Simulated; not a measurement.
# Te2Zr2, a composed functional: a self-consistent calculation at fixed positions

Program: an electronic-structure code (development build), plane waves with its own PAW datasets. The cell matches entry 1541223 of the Crystallography Open Database, at 0.973 times its volume per atom.

## Input

Lengths are in Å, energies in eV and positions fractional. Keys for the starting density, mixing and convergence are left out.

```yaml
crystal:
  lattice:
    - [3.91373938, 0.0, 0.0]
    - [-1.95686969, 3.38939739, 0.0]
    - [0.0, 0.0, 6.57904544]
  atoms:
    - { symbol: Te, position: [0.0, 0.0, 0.0] }
    - { symbol: Te, position: [0.0, 0.0, 0.5] }
    - { symbol: Zr, position: [0.3333, 0.6667, 0.25] }
    - { symbol: Zr, position: [0.6666, 0.3333, 0.75] }
kpoints:
  mp_grid: { grid: [5, 5, 3], shift: [0.0, 0.0, 0.5] }
magnetization:
  spin_polarized: false
scf:
  occupations: { method: fermi_dirac }
  lower_state_search: "off"
hamiltonian:
  pseudopotentials: { kind: paw }
  xc: { exchange: { pbe: 0.26, slater: 0.74 }, correlation: pbe }
basis:
  ecutwfc: 420
```

## Result

- Free energy: -21793.0809 eV per cell, -5448.2702 eV per atom (its zero depends on the PAW datasets)
- Energy extrapolated to zero smearing: -21793.0340 eV per cell
- Valence electrons: 56
- k-points at the start of the run: 18
- Spin: not polarised

Electrons near each atom are the smooth valence density's integral over a sphere (radii in Å: Te 1.40, Zr 1.40). The spheres may overlap, only waves up to 11 Å⁻¹ are summed, and the values aren't ionic charges.

| Atom | Electrons |
|---|---|
| Te 1 | 14.50 |
| Te 2 | 14.50 |
| Zr 3 | 10.27 |
| Zr 4 | 10.27 |

Long-wave Fourier components of the smooth valence density, as the integral over the cell of the density times exp(-iG·r), in electrons:

| h k l | d, Å | Re | Im |
|---|---|---|---|
| 1 0 0 | 3.389 | 13.9 | 0.00 |
| 1 -1 0 | 3.389 | 13.9 | 0.00 |
| 0 1 0 | 3.389 | 13.9 | 0.00 |
| 0 0 2 | 3.289 | 7.04 | 0.00 |
| 1 0 1 | 3.013 | -10.2 | 0.00 |
| 1 0 -1 | 3.013 | 10.2 | 0.00 |
| 1 -1 1 | 3.013 | 10.2 | 0.00 |
| 1 -1 -1 | 3.013 | -10.2 | 0.00 |
| 0 1 1 | 3.013 | 10.2 | 0.00 |
| 0 1 -1 | 3.013 | -10.2 | 0.00 |
| 1 0 2 | 2.361 | 18.9 | 0.00 |
| 1 0 -2 | 2.361 | 18.9 | 0.00 |
| 1 -1 2 | 2.361 | 18.9 | 0.00 |
| 1 -1 -2 | 2.361 | 18.9 | 0.00 |

This state isn't known to be the ground state.
